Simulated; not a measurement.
# Gd2S2O2Au2, LDA +U: a self-consistent calculation at fixed positions

Program: an electronic-structure code (development build), plane waves with its own PAW datasets. The cell is a known structure type with other elements put in, at an estimated volume. It was generated, and needn't be a real material.

## Input

Lengths are in Å, energies in eV and positions fractional. Keys for the starting density, mixing and convergence are left out.

```yaml
crystal:
  lattice:
    - [3.955196, 0.0, 0.0]
    - [0.0, 3.955196, 0.0]
    - [0.0, 0.0, 8.813854]
  atoms:
    - { symbol: Gd, position: [0.25, 0.25, 0.13612], spin: 7.0 }
    - { symbol: Gd, position: [0.75, 0.75, 0.86388], spin: 7.0 }
    - { symbol: S, position: [0.25, 0.25, 0.69432] }
    - { symbol: S, position: [0.75, 0.75, 0.30568] }
    - { symbol: O, position: [0.75, 0.25, 0.0] }
    - { symbol: O, position: [0.25, 0.75, 0.0] }
    - { symbol: Au, position: [0.75, 0.25, 0.5] }
    - { symbol: Au, position: [0.25, 0.75, 0.5] }
kpoints:
  mp_grid: { grid: [5, 5, 2], shift: [0.5, 0.5, 0.5] }
magnetization:
  spin_polarized: true
scf:
  occupations: { method: fermi_dirac }
  lower_state_search: full
hamiltonian:
  pseudopotentials: { kind: paw }
  xc: lda
  hubbard:
    projectors: all-electron-ortho-atomic
    sites: [{ species: Gd, l: f, u_eff: 4.88 }]
    double_counting: amf
basis:
  ecutwfc: 420
```

## Result

- Free energy: -46846.1547 eV per cell, -5855.7693 eV per atom (its zero depends on the PAW datasets)
- Energy extrapolated to zero smearing: -46846.1519 eV per cell
- Valence electrons: 98
- k-points at the start of the run: 25 (the crystal's symmetry wasn't imposed)
- Spin: collinear
- Total spin moment of the cell: about 0.0 μB

Electrons near each atom are the smooth valence density's integral over a sphere (radii in Å: Gd 1.40, S 1.32, O 0.95, Au 1.40). The spheres may overlap, only waves up to 11 Å⁻¹ are summed, and the values aren't ionic charges. The spin moments are the program's own, from other spheres that don't overlap.

| Atom | Electrons | Spin moment, μB |
|---|---|---|
| Gd 1 | 15.74 | 0.95 |
| Gd 2 | 15.74 | -0.95 |
| S 3 | 5.32 | 0.00 |
| S 4 | 5.32 | 0.00 |
| O 5 | 5.67 | 0.00 |
| O 6 | 5.67 | 0.00 |
| Au 7 | 17.94 | 0.00 |
| Au 8 | 17.94 | 0.00 |

Long-wave Fourier components of the smooth valence density, as its integral over the cell times exp(-iG·r), in electrons:

| h k l | d, Å | Re | Im |
|---|---|---|---|
| 0 0 1 | 8.814 | -5.99 | 0.00 |
| 0 0 2 | 4.407 | 30.7 | 0.00 |
| 0 1 1 | 3.608 | -11.6 | 0.00 |
| 0 1 -1 | 3.608 | 11.6 | 0.00 |
| 1 0 1 | 3.608 | -11.6 | 0.00 |
| 1 0 -1 | 3.608 | 11.6 | 0.00 |
| 0 1 2 | 2.943 | -23.5 | 0.00 |
| 0 1 -2 | 2.943 | 23.5 | 0.00 |
| 1 0 2 | 2.943 | -23.5 | 0.00 |
| 1 0 -2 | 2.943 | 23.5 | 0.00 |
| 0 0 3 | 2.938 | -26.9 | 0.00 |
| 1 1 0 | 2.797 | 6.56 | 0.00 |
| 1 -1 0 | 2.797 | -6.55 | 0.00 |
| 1 1 1 | 2.666 | -23.5 | 0.00 |

This state isn't known to be the ground state.
